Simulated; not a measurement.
# Eu4Zn2P4, PBE: a self-consistent calculation at fixed positions

Program: an electronic-structure code (development build), plane waves with its own PAW datasets. The cell is strained, with displaced atoms. It was generated, and needn't be a real material.

## Input

Lengths are in Å, energies in eV and positions fractional. Keys for the starting density, mixing and convergence are left out.

```yaml
crystal:
  lattice:
    - [4.269433, -0.005511, -0.0093]
    - [2.14522, -8.138273, 0.00405]
    - [0.016253, 0.007978, -7.458004]
  atoms:
    - { symbol: Eu, position: [0.718398, 0.607599, 0.547606] }
    - { symbol: Eu, position: [0.273678, 0.419895, 0.039229] }
    - { symbol: Eu, position: [0.562964, 0.92126, 0.200086] }
    - { symbol: Eu, position: [0.486992, 0.040038, 0.710026] }
    - { symbol: Zn, position: [0.928979, 0.178067, 0.329084] }
    - { symbol: Zn, position: [0.046658, 0.829907, 0.868673] }
    - { symbol: P, position: [0.927179, 0.106833, 0.01285] }
    - { symbol: P, position: [0.039369, 0.910658, 0.496847] }
    - { symbol: P, position: [0.67261, 0.688401, 0.915319] }
    - { symbol: P, position: [0.302046, 0.350144, 0.410018] }
kpoints:
  mp_grid: { grid: [4, 3, 3], shift: [0.0, 0.0, 0.0] }
magnetization:
  spin_polarized: false
scf:
  occupations: { method: fermi_dirac }
  lower_state_search: "off"
hamiltonian:
  pseudopotentials: { kind: paw }
  xc: pbe
basis:
  ecutwfc: 420
```

## Result

- Free energy: -44708.8369 eV per cell, -4470.8837 eV per atom (its zero depends on the PAW datasets)
- Energy extrapolated to zero smearing: -44707.0954 eV per cell
- Valence electrons: 112
- k-points at the start of the run: 19
- Spin: not polarised

Electrons near each atom are the smooth valence density's integral over a sphere (radii in Å: Eu 1.40, Zn 1.40, P 1.39). The spheres may overlap, only waves up to 11 Å⁻¹ are summed, and the values aren't ionic charges.

| Atom | Electrons |
|---|---|
| Eu 1 | 14.71 |
| Eu 2 | 14.70 |
| Eu 3 | 14.81 |
| Eu 4 | 14.79 |
| Zn 5 | 11.29 |
| Zn 6 | 11.45 |
| P 7 | 4.51 |
| P 8 | 4.50 |
| P 9 | 4.60 |
| P 10 | 4.39 |

Long-wave Fourier components of the smooth valence density, as its integral over the cell times exp(-iG·r), in electrons:

| h k l | d, Å | Re | Im |
|---|---|---|---|
| 0 1 0 | 8.136 | 16.4 | 5.58 |
| 0 0 1 | 7.458 | 3.42 | -1.16 |
| 0 1 -1 | 5.503 | 14.1 | -0.83 |
| 0 1 1 | 5.492 | -12.8 | 1.29 |
| 1 1 0 | 4.132 | -17.2 | 2.70 |
| 1 0 0 | 4.127 | -6.09 | 5.42 |
| 0 2 0 | 4.068 | 14.0 | 3.87 |
| 0 0 2 | 3.729 | 2.18 | -2.43 |
| 1 1 1 | 3.620 | -3.64 | 18.6 |
| 1 0 1 | 3.618 | 3.56 | -19.9 |
| 1 1 -1 | 3.609 | 6.33 | 23.5 |
| 1 0 -1 | 3.604 | -0.46 | -15.0 |
| 0 2 -1 | 3.574 | -8.68 | 20.2 |
| 0 2 1 | 3.568 | 10.3 | 27.5 |

This state isn't known to be the ground state.
